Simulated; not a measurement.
# Cs4Ag4Se4K4Pb2Cd2, r2SCAN: a self-consistent calculation at fixed positions

Program: an electronic-structure code (development build), plane waves with its own PAW datasets. The cell is a stack of two films. It was generated, and needn't be a real material.

## Input

Lengths are in Å, energies in eV and positions fractional. Keys for the starting density, mixing and convergence are left out.

```yaml
crystal:
  lattice:
    - [7.312557, 0.126152, 0.02075]
    - [0.1131, 6.518788, 0.07903]
    - [0.052338, 0.222341, 17.780178]
  atoms:
    - { symbol: Cs, position: [0.219474, 0.306613, 0.216964] }
    - { symbol: Cs, position: [0.209847, 0.305324, 0.502665] }
    - { symbol: Cs, position: [0.792065, 0.80542, 0.216412] }
    - { symbol: Cs, position: [0.793294, 0.808824, 0.503189] }
    - { symbol: Ag, position: [0.505261, 0.056874, 0.072311] }
    - { symbol: Ag, position: [0.494669, 0.056674, 0.35658] }
    - { symbol: Ag, position: [0.504277, 0.555683, 0.071486] }
    - { symbol: Ag, position: [0.501569, 0.55421, 0.357858] }
    - { symbol: Se, position: [0.793055, 0.3115, 0.072883] }
    - { symbol: Se, position: [0.794504, 0.304712, 0.359422] }
    - { symbol: Se, position: [0.211671, 0.80767, 0.072157] }
    - { symbol: Se, position: [0.211592, 0.800334, 0.359851] }
    - { symbol: K, position: [0.95263, 0.840045, 0.878842] }
    - { symbol: K, position: [0.181918, 0.344642, 0.757555] }
    - { symbol: K, position: [0.542059, 0.846796, 0.735324] }
    - { symbol: K, position: [0.740874, 0.342807, 0.629417] }
    - { symbol: Pb, position: [0.027889, 0.848444, 0.665349] }
    - { symbol: Pb, position: [0.690019, 0.351384, 0.842176] }
    - { symbol: Cd, position: [0.463577, 0.103721, 0.944503] }
    - { symbol: Cd, position: [0.468382, 0.585109, 0.9491] }
kpoints:
  mp_grid: { grid: [3, 3, 1], shift: [0.5, 0.0, 0.0] }
magnetization:
  spin_polarized: false
scf:
  occupations: { method: fermi_dirac }
  lower_state_search: "off"
hamiltonian:
  pseudopotentials: { kind: paw }
  xc: r2scan
basis:
  ecutwfc: 500
```

## Result

- Free energy: -121624.3874 eV per cell, -6081.2194 eV per atom (its zero depends on the PAW datasets)
- Energy extrapolated to zero smearing: -121624.2634 eV per cell
- Valence electrons: 280
- k-points at the start of the run: 5
- Spin: not polarised

Electrons near each atom are the smooth valence density's integral over a sphere (radii in Å: Cs 1.40, Ag 1.40, Se 1.40, K 1.40, Pb 1.40, Cd 1.40). The spheres may overlap, only waves up to 11 Å⁻¹ are summed, and the values aren't ionic charges.

| Atom | Electrons |
|---|---|
| Cs 1 | 6.67 |
| Cs 2 | 6.67 |
| Cs 3 | 6.67 |
| Cs 4 | 6.69 |
| Ag 5 | 18.13 |
| Ag 6 | 17.93 |
| Ag 7 | 18.31 |
| Ag 8 | 17.99 |
| Se 9 | 14.88 |
| Se 10 | 14.89 |
| Se 11 | 14.88 |
| Se 12 | 14.91 |
| K 13 | 7.80 |
| K 14 | 7.82 |
| K 15 | 7.82 |
| K 16 | 7.83 |
| Pb 17 | 12.02 |
| Pb 18 | 12.01 |
| Cd 19 | 18.84 |
| Cd 20 | 18.96 |

Long-wave Fourier components of the smooth valence density, as its integral over the cell times exp(-iG·r), in electrons:

| h k l | d, Å | Re | Im |
|---|---|---|---|
| 0 0 1 | 17.776 | 42.8 | -34.4 |
| 0 0 2 | 8.888 | 30.4 | 29.2 |
| 1 0 0 | 7.309 | -73.5 | 6.84 |
| 1 0 1 | 6.772 | -54.0 | 22.8 |
| 1 0 -1 | 6.748 | -39.3 | -28.4 |
| 0 1 0 | 6.514 | -2.02 | -1.55 |
| 0 1 1 | 6.165 | -3.37 | -3.36 |
| 0 1 -1 | 6.069 | -4.05 | -4.25 |
| 0 0 3 | 5.925 | 70.0 | -50.8 |
| 1 0 2 | 5.660 | -35.8 | -37.0 |
| 1 0 -2 | 5.631 | -36.5 | 28.5 |
| 0 1 2 | 5.317 | 5.96 | -6.49 |
| 0 1 -2 | 5.194 | -9.38 | 4.91 |
| 1 1 0 | 4.949 | 43.8 | -5.18 |

This state isn't known to be the ground state.
